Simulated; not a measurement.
# HCl2, r2SCAN: a self-consistent calculation at fixed positions

Program: an electronic-structure code (development build), plane waves with its own PAW datasets. The cell is a known structure type with other elements put in, at an estimated volume. It was generated, and needn't be a real material.

## Input

Lengths are in Å, energies in eV and positions fractional. Keys for the starting density, mixing and convergence are left out.

```yaml
crystal:
  lattice:
    - [1.050408, -1.529494, -3.019682]
    - [0.0, 1.855451, -3.019682]
    - [4.928804, 1.529494, 3.019682]
  atoms:
    - { symbol: H, position: [0.0, 0.0, 0.0] }
    - { symbol: Cl, position: [0.25, 0.25, 0.75] }
    - { symbol: Cl, position: [0.75, 0.75, 0.25] }
kpoints:
  mp_grid: { grid: [6, 6, 3], shift: [0.0, 0.0, 0.5] }
magnetization:
  spin_polarized: false
scf:
  occupations: { method: fermi_dirac }
  lower_state_search: "off"
hamiltonian:
  pseudopotentials: { kind: paw }
  xc: r2scan
basis:
  ecutwfc: 500
```

## Result

- Free energy: -2180.3535 eV per cell, -726.7845 eV per atom (its zero depends on the PAW datasets)
- Energy extrapolated to zero smearing: -2180.2801 eV per cell
- Valence electrons: 15
- k-points at the start of the run: 34
- Spin: not polarised

Electrons near each atom are the smooth valence density's integral over a sphere (radii in Å: H 0.66, Cl 1.28). The spheres may overlap, only waves up to 11 Å⁻¹ are summed, and the values aren't ionic charges.

| Atom | Electrons |
|---|---|
| H 1 | 0.29 |
| Cl 2 | 5.91 |
| Cl 3 | 5.91 |

Long-wave Fourier components of the smooth valence density, as its integral over the cell times exp(-iG·r), in electrons:

| h k l | d, Å | Re | Im |
|---|---|---|---|
| 0 0 1 | 5.618 | 0.73 | 0.00 |
| 0 1 0 | 3.020 | 0.41 | 0.00 |
| 1 1 -1 | 3.020 | 0.41 | 0.00 |
| 1 0 0 | 3.020 | 0.41 | 0.00 |
| 0 1 -1 | 2.884 | -6.03 | 0.00 |
| 1 1 0 | 2.884 | -6.03 | 0.00 |
| 1 0 -1 | 2.884 | -6.03 | 0.00 |
| 0 0 2 | 2.809 | -5.80 | 0.00 |
| 0 1 1 | 2.481 | 5.18 | 0.00 |
| 1 0 1 | 2.481 | 5.18 | 0.00 |
| 1 1 -2 | 2.481 | 5.18 | 0.00 |
| 0 1 -2 | 2.269 | 0.22 | 0.00 |
| 1 1 1 | 2.269 | 0.22 | 0.00 |
| 1 0 -2 | 2.269 | 0.22 | 0.00 |

This state isn't known to be the ground state.
